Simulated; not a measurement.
# Ho2Si4Pt4, PBE: a self-consistent calculation at fixed positions

Program: an electronic-structure code (development build), plane waves with its own PAW datasets. The cell matches entry 1538214 of the Crystallography Open Database, at 0.965 times its volume per atom.

## Input

Lengths are in Å, energies in eV and positions fractional. Keys for the starting density, mixing and convergence are left out.

```yaml
crystal:
  lattice:
    - [0.0, 0.0, 9.71147004]
    - [-4.09676392, 4.09676392, 0.0]
    - [2.04838196, 2.04838196, -4.85573502]
  atoms:
    - { symbol: Ho, position: [0.0, 0.0, 0.0], spin: 4.0 }
    - { symbol: Ho, position: [0.5, 0.5, 0.0], spin: 4.0 }
    - { symbol: Si, position: [0.375, 0.0, 0.0] }
    - { symbol: Si, position: [0.875, 0.5, 0.0] }
    - { symbol: Si, position: [0.125, 0.5, 0.0] }
    - { symbol: Si, position: [0.625, 0.0, 0.0] }
    - { symbol: Pt, position: [0.0, 0.75, 0.5] }
    - { symbol: Pt, position: [0.5, 0.25, 0.5] }
    - { symbol: Pt, position: [0.0, 0.25, 0.5] }
    - { symbol: Pt, position: [0.5, 0.75, 0.5] }
kpoints:
  mp_grid: { grid: [4, 3, 6], shift: [0.5, 0.0, 0.5] }
magnetization:
  spin_polarized: true
scf:
  occupations: { method: fermi_dirac }
hamiltonian:
  pseudopotentials: { kind: paw }
  xc: pbe
basis:
  ecutwfc: 420
```

## Result

- Free energy: -75283.2503 eV per cell, -7528.3250 eV per atom (its zero depends on the PAW datasets)
- Energy extrapolated to zero smearing: -75283.1123 eV per cell
- Valence electrons: 130
- k-points at the start of the run: 24
- Spin: collinear
- Total spin moment of the cell: about 7.3 μB

Electrons near each atom are the smooth valence density's integral over a sphere (radii in Å: Ho 1.40, Si 1.40, Pt 1.40). The spheres may overlap, only waves up to 11 Å⁻¹ are summed, and the values aren't ionic charges. The spin moments are the program's own, from other spheres that don't overlap.

| Atom | Electrons | Spin moment, μB |
|---|---|---|
| Ho 1 | 18.90 | 3.61 |
| Ho 2 | 18.90 | 3.61 |
| Si 3 | 4.07 | 0.00 |
| Si 4 | 4.07 | 0.00 |
| Si 5 | 4.07 | 0.00 |
| Si 6 | 4.07 | 0.00 |
| Pt 7 | 17.42 | 0.01 |
| Pt 8 | 17.42 | 0.01 |
| Pt 9 | 17.42 | 0.01 |
| Pt 10 | 17.42 | 0.01 |

Long-wave Fourier components of the smooth valence density, as its integral over the cell times exp(-iG·r), in electrons:

| h k l | d, Å | Re | Im |
|---|---|---|---|
| 2 0 -1 | 4.856 | -24.1 | 0.00 |
| 1 1 0 | 3.775 | 25.9 | 0.00 |
| 1 1 -1 | 3.775 | 25.9 | 0.00 |
| 1 -1 0 | 3.775 | 25.9 | 0.00 |
| 1 -1 -1 | 3.775 | 25.9 | 0.00 |
| 0 0 1 | 2.897 | -11.9 | 0.00 |
| 0 2 0 | 2.897 | -11.9 | 0.00 |
| 3 1 -2 | 2.540 | 25.4 | 0.00 |
| 3 1 -1 | 2.540 | 25.4 | 0.00 |
| 3 -1 -2 | 2.540 | 25.4 | 0.00 |
| 3 -1 -1 | 2.540 | 25.4 | 0.00 |
| 2 0 0 | 2.488 | 58.7 | 0.00 |
| 2 0 -2 | 2.488 | 58.7 | 0.00 |
| 2 2 -1 | 2.488 | 58.7 | 0.00 |

This state isn't known to be the ground state. An open f shell has many self-consistent states, and a run often ends in a higher one.
